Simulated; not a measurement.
# F6ReK2, r2SCAN: a self-consistent calculation at fixed positions

Program: an electronic-structure code (development build), plane waves with its own PAW datasets. The cell is strained, with displaced atoms. It was generated, and needn't be a real material.

## Input

Lengths are in Å, energies in eV and positions fractional. Keys for the starting density, mixing and convergence are left out.

```yaml
crystal:
  lattice:
    - [2.913147, 5.064407, 0.026261]
    - [-2.976399, 5.100926, -0.02056]
    - [0.036722, 0.002582, 4.586523]
  atoms:
    - { symbol: F, position: [0.152029, 0.689796, 0.783135] }
    - { symbol: F, position: [0.171138, 0.160229, 0.778986] }
    - { symbol: F, position: [0.674345, 0.162128, 0.767189] }
    - { symbol: F, position: [0.831867, 0.338256, 0.224719] }
    - { symbol: F, position: [0.351778, 0.835234, 0.218162] }
    - { symbol: F, position: [0.826644, 0.838827, 0.218932] }
    - { symbol: Re, position: [0.010878, 0.982815, 0.992419] }
    - { symbol: K, position: [0.342987, 0.326704, 0.29466] }
    - { symbol: K, position: [0.67131, 0.663918, 0.710954] }
kpoints:
  mp_grid: { grid: [4, 4, 4], shift: [0.5, 0.0, 0.0] }
magnetization:
  spin_polarized: false
scf:
  occupations: { method: fermi_dirac }
  lower_state_search: "off"
hamiltonian:
  pseudopotentials: { kind: paw }
  xc: r2scan
basis:
  ecutwfc: 500
```

## Result

- Free energy: -18829.5855 eV per cell, -2092.1762 eV per atom (its zero depends on the PAW datasets)
- Energy extrapolated to zero smearing: -18829.4052 eV per cell
- Valence electrons: 75
- k-points at the start of the run: 32
- Spin: not polarised

Electrons near each atom are the smooth valence density's integral over a sphere (radii in Å: F 0.96, Re 1.40, K 1.40). The spheres may overlap, only waves up to 11 Å⁻¹ are summed, and the values aren't ionic charges.

| Atom | Electrons |
|---|---|
| F 1 | 6.85 |
| F 2 | 6.74 |
| F 3 | 6.73 |
| F 4 | 6.71 |
| F 5 | 6.73 |
| F 6 | 6.75 |
| Re 7 | 14.22 |
| K 8 | 7.81 |
| K 9 | 7.81 |

Long-wave Fourier components of the smooth valence density, as the integral over the cell of the density times exp(-iG·r), in electrons:

| h k l | d, Å | Re | Im |
|---|---|---|---|
| 0 1 0 | 5.123 | 12.6 | 1.54 |
| 1 1 0 | 5.082 | 10.7 | -0.30 |
| 1 0 0 | 5.068 | 10.5 | 0.60 |
| 0 0 1 | 4.586 | 14.2 | 0.52 |
| 0 1 -1 | 3.440 | 11.6 | 0.80 |
| 1 0 1 | 3.425 | 12.4 | 1.08 |
| 1 1 1 | 3.407 | 10.4 | 1.33 |
| 1 1 -1 | 3.403 | 11.9 | -1.55 |
| 0 1 1 | 3.395 | 11.5 | 3.32 |
| 1 0 -1 | 3.377 | 10.8 | -3.06 |
| 1 2 0 | 2.953 | 7.04 | 1.85 |
| 1 -1 0 | 2.944 | 7.00 | -2.63 |
| 2 1 0 | 2.921 | 6.99 | 0.82 |
| 0 2 0 | 2.562 | -12.6 | 2.20 |

This state isn't known to be the ground state.
